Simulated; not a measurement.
# Au2Yb2, PBE: a self-consistent calculation at fixed positions

Program: an electronic-structure code (development build), plane waves with its own PAW datasets. The cell matches entry 2310080 of the Crystallography Open Database, at 0.989 times its volume per atom.

## Input

Lengths are in Å, energies in eV and positions fractional. Keys for the starting density, mixing and convergence are left out.

```yaml
crystal:
  lattice:
    - [3.5500445, 3.5500445, 0.0]
    - [0.0, 3.5500445, 3.5500445]
    - [3.5500445, 0.0, 3.5500445]
  atoms:
    - { symbol: Au, position: [0.0, 0.0, 0.0] }
    - { symbol: Au, position: [0.5, 0.5, 0.5] }
    - { symbol: Yb, position: [0.25, 0.25, 0.25] }
    - { symbol: Yb, position: [0.75, 0.75, 0.75] }
kpoints:
  mp_grid: { grid: [5, 5, 5], shift: [0.0, 0.0, 0.0] }
magnetization:
  spin_polarized: true
scf:
  occupations: { method: fermi_dirac }
hamiltonian:
  pseudopotentials: { kind: paw }
  xc: pbe
basis:
  ecutwfc: 420
```

## Result

- Free energy: -53892.1115 eV per cell, -13473.0279 eV per atom (its zero depends on the PAW datasets)
- Energy extrapolated to zero smearing: -53892.0117 eV per cell
- Valence electrons: 86
- k-points at the start of the run: 10
- Spin: collinear, with every site's spin moment under 0.01 μB

Electrons near each atom are the smooth valence density's integral over a sphere (radii in Å: Au 1.40, Yb 1.40). The spheres may overlap, only waves up to 11 Å⁻¹ are summed, and the values aren't ionic charges.

| Atom | Electrons |
|---|---|
| Au 1 | 17.90 |
| Au 2 | 17.90 |
| Yb 3 | 22.09 |
| Yb 4 | 22.09 |

Long-wave Fourier components of the smooth valence density, as its integral over the cell times exp(-iG·r), in electrons:

| h k l | d, Å | Re | Im |
|---|---|---|---|
| 1 0 1 | 3.550 | -9.19 | 0.00 |
| 1 1 0 | 3.550 | -9.19 | 0.00 |
| 0 1 1 | 3.550 | -9.19 | 0.00 |
| 0 1 -1 | 2.510 | 48.6 | 0.00 |
| 1 2 1 | 2.510 | 48.6 | 0.00 |
| 1 -1 0 | 2.510 | 48.6 | 0.00 |
| 2 1 1 | 2.510 | 48.6 | 0.00 |
| 1 0 -1 | 2.510 | 48.6 | 0.00 |
| 1 1 2 | 2.510 | 48.6 | 0.00 |
| 0 2 0 | 2.050 | -10.0 | 0.00 |
| 2 0 0 | 2.050 | -10.0 | 0.00 |
| 2 2 2 | 2.050 | -10.0 | 0.00 |
| 0 0 2 | 2.050 | -10.0 | 0.00 |
| 2 0 2 | 1.775 | 31.9 | 0.00 |

This state isn't known to be the ground state.
